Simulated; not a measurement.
# La6Sb2O6, a composed functional: a self-consistent calculation at fixed positions

Program: an electronic-structure code (development build), plane waves with its own PAW datasets. The cell is a known structure type with other elements put in, at an estimated volume. It was generated, and needn't be a real material.

## Input

Lengths are in Å, energies in eV and positions fractional. Keys for the starting density, mixing and convergence are left out.

```yaml
crystal:
  lattice:
    - [0.0, 4.034955, 0.0]
    - [6.869918, -2.017478, 0.0]
    - [-1.040718, 2.017478, -10.865482]
  atoms:
    - { symbol: La, position: [0.11994, 0.79659, 0.55671] }
    - { symbol: La, position: [0.88006, 0.20341, 0.44329] }
    - { symbol: La, position: [0.34264, 0.89186, 0.20658] }
    - { symbol: La, position: [0.65736, 0.10814, 0.79342] }
    - { symbol: La, position: [0.8723, 0.64608, 0.90148] }
    - { symbol: La, position: [0.1277, 0.35392, 0.09852] }
    - { symbol: Sb, position: [0.38204, 0.44508, 0.681] }
    - { symbol: Sb, position: [0.61796, 0.55492, 0.319] }
    - { symbol: O, position: [0.3132, 0.0343, 0.4079] }
    - { symbol: O, position: [0.6868, 0.9657, 0.5921] }
    - { symbol: O, position: [0.3341, 0.6851, 0.0169] }
    - { symbol: O, position: [0.6659, 0.3149, 0.9831] }
    - { symbol: O, position: [0.9355, 0.064, 0.193] }
    - { symbol: O, position: [0.0645, 0.936, 0.807] }
kpoints:
  mp_grid: { grid: [5, 3, 2], shift: [0.0, 0.5, 0.5] }
magnetization:
  spin_polarized: false
scf:
  occupations: { method: methfessel_paxton, width: 0.1238 }
  lower_state_search: "off"
hamiltonian:
  pseudopotentials: { kind: paw }
  xc: { exchange: r2scan, correlation: pbe }
basis:
  ecutwfc: 500
```

## Result

- Free energy: -54021.0441 eV per cell, -3858.6460 eV per atom (its zero depends on the PAW datasets)
- Energy extrapolated to zero smearing: -54021.0441 eV per cell
- Valence electrons: 132
- k-points at the start of the run: 15
- Spin: not polarised

Electrons near each atom are the smooth valence density's integral over a sphere (radii in Å: La 1.40, Sb 1.40, O 0.95). The spheres may overlap, only waves up to 11 Å⁻¹ are summed, and the values aren't ionic charges.

| Atom | Electrons |
|---|---|
| La 1 | 8.20 |
| La 2 | 8.20 |
| La 3 | 8.29 |
| La 4 | 8.29 |
| La 5 | 8.26 |
| La 6 | 8.26 |
| Sb 7 | 13.27 |
| Sb 8 | 13.27 |
| O 9 | 5.79 |
| O 10 | 5.79 |
| O 11 | 5.74 |
| O 12 | 5.74 |
| O 13 | 5.74 |
| O 14 | 5.74 |

Long-wave Fourier components of the smooth valence density, as its integral over the cell times exp(-iG·r), in electrons:

| h k l | d, Å | Re | Im |
|---|---|---|---|
| 0 0 1 | 10.866 | -3.22 | 0.00 |
| 0 1 0 | 6.839 | -0.20 | 0.00 |
| 0 1 -1 | 6.054 | -9.59 | 0.00 |
| 0 1 1 | 5.554 | -8.14 | 0.00 |
| 0 0 2 | 5.433 | -6.11 | 0.00 |
| 0 1 -2 | 4.466 | 0.21 | 0.00 |
| 0 1 2 | 4.069 | -3.43 | 0.00 |
| 1 0 0 | 3.828 | -5.78 | 0.00 |
| 1 -1 1 | 3.828 | -5.78 | 0.00 |
| 1 0 1 | 3.792 | 4.99 | 0.00 |
| 1 -1 0 | 3.792 | 4.99 | 0.00 |
| 0 0 3 | 3.622 | 6.49 | 0.00 |
| 1 -1 2 | 3.452 | 4.84 | 0.00 |
| 1 0 -1 | 3.452 | 4.84 | 0.00 |

This state isn't known to be the ground state.
